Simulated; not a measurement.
# O8B4IrNi, LDA +U: a self-consistent calculation at fixed positions

Program: an electronic-structure code (development build), plane waves with its own PAW datasets. The cell is a crystal's, with a point defect. It was generated, and needn't be a real material.

## Input

Lengths are in Å, energies in eV and positions fractional. Keys for the starting density, mixing and convergence are left out.

```yaml
crystal:
  lattice:
    - [4.618235, 2.753365, -0.073638]
    - [4.590698, -2.707264, -0.05996]
    - [1.445713, 0.017347, -4.312481]
  atoms:
    - { symbol: O, position: [0.500384, 0.78732, 0.015648] }
    - { symbol: O, position: [0.206254, 0.513227, 0.477597] }
    - { symbol: O, position: [0.507942, 0.208186, 0.981708] }
    - { symbol: O, position: [0.788394, 0.495297, 0.522723] }
    - { symbol: B, position: [0.921797, 0.70662, 0.374745] }
    - { symbol: B, position: [0.295148, 0.073315, 0.134454] }
    - { symbol: B, position: [0.069088, 0.297797, 0.630098] }
    - { symbol: B, position: [0.709315, 0.921665, 0.86411] }
    - { symbol: Ir, position: [0.349339, 0.653181, 0.753985] }
    - { symbol: Ni, position: [0.651088, 0.351694, 0.254183] }
    - { symbol: O, position: [0.955963, 0.770418, 0.030354] }
    - { symbol: O, position: [0.229224, 0.046965, 0.471271] }
    - { symbol: O, position: [0.040174, 0.232675, 0.967871] }
    - { symbol: O, position: [0.769089, 0.963937, 0.528728] }
  symmetry: { detect: false, time_reversal: true }
kpoints:
  mp_grid: { grid: [4, 4, 4], shift: [0.5, 0.0, 0.0] }
magnetization:
  spin_polarized: true
scf:
  occupations: { method: methfessel_paxton, width: 0.2034 }
  lower_state_search: "off"
hamiltonian:
  pseudopotentials: { kind: paw }
  xc: lda
  hubbard:
    projectors: all-electron-ortho-atomic
    sites:
      - { species: Ir, l: d, u_eff: 1.17 }
      - { species: Ni, l: d, u_eff: 1.96 }
total_charge: -1
basis:
  ecutwfc: 420
```

## Result

- Free energy: -22466.4158 eV per cell, -1604.7440 eV per atom (its zero depends on the PAW datasets)
- Energy extrapolated to zero smearing: -22466.4170 eV per cell
- Valence electrons: 96
- k-points at the start of the run: 32
- Spin: collinear
- Total spin moment of the cell: about 0.0 μB

Electrons near each atom are the smooth valence density's integral over a sphere (radii in Å: O 0.95, B 1.15, Ir 1.40, Ni 1.38). The spheres may overlap, only waves up to 11 Å⁻¹ are summed, and the values aren't ionic charges. The spin moments are the program's own, from other spheres that don't overlap.

| Atom | Electrons | Spin moment, μB |
|---|---|---|
| O 1 | 5.96 | 0.00 |
| O 2 | 5.94 | -0.01 |
| O 3 | 5.94 | -0.01 |
| O 4 | 5.97 | 0.00 |
| B 5 | 4.90 | 0.00 |
| B 6 | 4.73 | 0.00 |
| B 7 | 4.94 | -0.01 |
| B 8 | 4.93 | -0.01 |
| Ir 9 | 16.48 | -0.59 |
| Ni 10 | 18.10 | 0.92 |
| O 11 | 5.99 | -0.03 |
| O 12 | 6.02 | -0.03 |
| O 13 | 5.95 | 0.00 |
| O 14 | 5.99 | 0.01 |

Long-wave Fourier components of the smooth valence density, as its integral over the cell times exp(-iG·r), in electrons:

| h k l | d, Å | Re | Im |
|---|---|---|---|
| 1 0 0 | 4.640 | -10.9 | 2.62 |
| 0 1 0 | 4.607 | -11.2 | -1.79 |
| 1 1 0 | 4.344 | 16.2 | -0.40 |
| 0 0 1 | 4.291 | -0.18 | -2.47 |
| 1 1 1 | 3.734 | 0.01 | -3.14 |
| 1 0 1 | 3.480 | 11.1 | 1.61 |
| 0 1 1 | 3.449 | -11.3 | 2.82 |
| 0 1 -1 | 2.901 | 21.0 | -2.02 |
| 1 0 -1 | 2.900 | -20.9 | -2.48 |
| 1 -1 0 | 2.730 | -4.79 | -3.65 |
| 1 1 -1 | 2.646 | -0.62 | 4.02 |
| 2 1 0 | 2.567 | -17.3 | 3.61 |
| 2 1 1 | 2.562 | 21.4 | 1.34 |
| 1 2 0 | 2.550 | -17.7 | -2.78 |

This state isn't known to be the ground state.
